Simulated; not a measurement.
# Mg2Sb4SrCd2Ca, r2SCAN: a self-consistent calculation at fixed positions

Program: an electronic-structure code (development build), plane waves with its own PAW datasets. The cell is a stack of two films. It was generated, and needn't be a real material.

## Input

Lengths are in Å, energies in eV and positions fractional. Keys for the starting density, mixing and convergence are left out.

```yaml
crystal:
  lattice:
    - [4.608223, -0.043645, -0.05821]
    - [0.07202, -7.644033, -0.155588]
    - [-0.10296, 0.166775, 8.190261]
  atoms:
    - { symbol: Mg, position: [0.175541, 0.509028, 0.087391] }
    - { symbol: Mg, position: [0.175641, 0.246359, 0.419979] }
    - { symbol: Sb, position: [0.181621, 0.130067, 0.086335] }
    - { symbol: Sb, position: [0.181309, 0.622297, 0.410338] }
    - { symbol: Sr, position: [0.680606, 0.873322, 0.251344] }
    - { symbol: Cd, position: [0.64261, 0.709268, 0.903504] }
    - { symbol: Cd, position: [0.641512, 0.966108, 0.592427] }
    - { symbol: Sb, position: [0.642636, 0.107377, 0.912727] }
    - { symbol: Sb, position: [0.649249, 0.577231, 0.585737] }
    - { symbol: Ca, position: [0.138027, 0.342296, 0.748297] }
kpoints:
  mp_grid: { grid: [4, 3, 3], shift: [0.0, 0.5, 0.5] }
magnetization:
  spin_polarized: false
scf:
  occupations: { method: fermi_dirac }
  lower_state_search: "off"
hamiltonian:
  pseudopotentials: { kind: paw }
  xc: r2scan
basis:
  ecutwfc: 500
```

## Result

- Free energy: -51762.2513 eV per cell, -5176.2251 eV per atom (its zero depends on the PAW datasets)
- Energy extrapolated to zero smearing: -51762.1837 eV per cell
- Valence electrons: 140
- k-points at the start of the run: 19
- Spin: not polarised

Electrons near each atom are the smooth valence density's integral over a sphere (radii in Å: Mg 1.40, Sb 1.40, Sr 1.40, Cd 1.40, Ca 1.40). The spheres may overlap, only waves up to 11 Å⁻¹ are summed, and the values aren't ionic charges.

| Atom | Electrons |
|---|---|
| Mg 1 | 8.88 |
| Mg 2 | 8.88 |
| Sb 3 | 13.33 |
| Sb 4 | 13.33 |
| Sr 5 | 8.11 |
| Cd 6 | 18.77 |
| Cd 7 | 18.78 |
| Sb 8 | 13.30 |
| Sb 9 | 13.28 |
| Ca 10 | 8.48 |

Long-wave Fourier components of the smooth valence density, as its integral over the cell times exp(-iG·r), in electrons:

| h k l | d, Å | Re | Im |
|---|---|---|---|
| 0 0 1 | 8.183 | -0.57 | 11.7 |
| 0 1 0 | 7.638 | 3.73 | 9.38 |
| 0 1 -1 | 5.700 | 9.75 | -9.42 |
| 0 1 1 | 5.475 | 4.52 | -6.32 |
| 1 0 0 | 4.607 | -15.9 | 8.85 |
| 0 0 2 | 4.092 | 27.1 | 0.19 |
| 1 0 -1 | 4.057 | 29.5 | 19.0 |
| 1 1 0 | 3.977 | -43.1 | 2.27 |
| 1 0 1 | 3.973 | -29.5 | -19.5 |
| 1 -1 0 | 3.913 | 13.7 | 40.6 |
| 0 2 0 | 3.819 | 5.76 | -30.6 |
| 0 1 -2 | 3.669 | 7.62 | 10.6 |
| 1 1 -1 | 3.638 | -8.10 | -0.85 |
| 0 1 2 | 3.548 | -6.88 | -4.97 |

This state isn't known to be the ground state.
